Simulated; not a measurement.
# H4Se8, PBE: a self-consistent calculation at fixed positions

Program: an electronic-structure code (development build), plane waves with its own PAW datasets. The cell is a known structure type with other elements put in, at an estimated volume. It was generated, and needn't be a real material.

## Input

Lengths are in Å, energies in eV and positions fractional. Keys for the starting density, mixing and convergence are left out.

```yaml
crystal:
  lattice:
    - [3.277849, 0.0, 0.0]
    - [-1.638925, 2.838702, 0.0]
    - [0.0, 0.0, 23.971629]
  atoms:
    - { symbol: H, position: [0.0, 0.0, 0.25] }
    - { symbol: H, position: [0.0, 0.0, 0.75] }
    - { symbol: Se, position: [0.3333, 0.6667, 0.3125] }
    - { symbol: Se, position: [0.3334, 0.6667, 0.6875] }
    - { symbol: Se, position: [0.6667, 0.3333, 0.4375] }
    - { symbol: Se, position: [0.6666, 0.3333, 0.5625] }
    - { symbol: Se, position: [0.6667, 0.3333, 0.1875] }
    - { symbol: Se, position: [0.6666, 0.3333, 0.8125] }
    - { symbol: H, position: [0.3333, 0.6667, 0.5] }
    - { symbol: H, position: [0.0, 0.0, 0.0] }
    - { symbol: Se, position: [0.3333, 0.6667, 0.0625] }
    - { symbol: Se, position: [0.3334, 0.6667, 0.9375] }
kpoints:
  mp_grid: { grid: [6, 6, 1], shift: [0.0, 0.0, 0.5] }
magnetization:
  spin_polarized: false
scf:
  occupations: { method: cold, width: 0.2171 }
  lower_state_search: "off"
hamiltonian:
  pseudopotentials: { kind: paw }
  xc: pbe
basis:
  ecutwfc: 420
```

## Result

- Free energy: -43804.0715 eV per cell, -3650.3393 eV per atom (its zero depends on the PAW datasets)
- Energy extrapolated to zero smearing: -43804.0890 eV per cell
- Valence electrons: 132
- k-points at the start of the run: 20
- Spin: not polarised

Electrons near each atom are the smooth valence density's integral over a sphere (radii in Å: H 0.66, Se 1.40). The spheres may overlap, only waves up to 11 Å⁻¹ are summed, and the values aren't ionic charges.

| Atom | Electrons |
|---|---|
| H 1 | 0.44 |
| H 2 | 0.44 |
| Se 3 | 14.57 |
| Se 4 | 14.57 |
| Se 5 | 14.55 |
| Se 6 | 14.55 |
| Se 7 | 14.57 |
| Se 8 | 14.57 |
| H 9 | 0.44 |
| H 10 | 0.43 |
| Se 11 | 14.55 |
| Se 12 | 14.55 |

Long-wave Fourier components of the smooth valence density, as its integral over the cell times exp(-iG·r), in electrons:

| h k l | d, Å | Re | Im |
|---|---|---|---|
| 0 0 2 | 11.986 | -0.03 | 0.00 |
| 0 0 4 | 5.993 | 3.41 | 0.00 |
| 0 0 8 | 2.997 | -83.7 | 0.00 |
| 0 1 0 | 2.839 | -40.2 | 0.44 |
| 1 -1 0 | 2.839 | -40.2 | 0.44 |
| 1 0 0 | 2.839 | -40.2 | -0.44 |
| 0 1 1 | 2.819 | 0.77 | 18.8 |
| 0 1 -1 | 2.819 | 0.77 | 18.8 |
| 1 -1 1 | 2.819 | 0.77 | 18.8 |
| 1 -1 -1 | 2.819 | 0.77 | 18.8 |
| 1 0 1 | 2.819 | 0.77 | -18.8 |
| 1 0 -1 | 2.819 | 0.77 | -18.8 |
| 0 1 2 | 2.762 | -0.70 | 0.43 |
| 0 1 -2 | 2.762 | -0.70 | 0.43 |

This state isn't known to be the ground state.
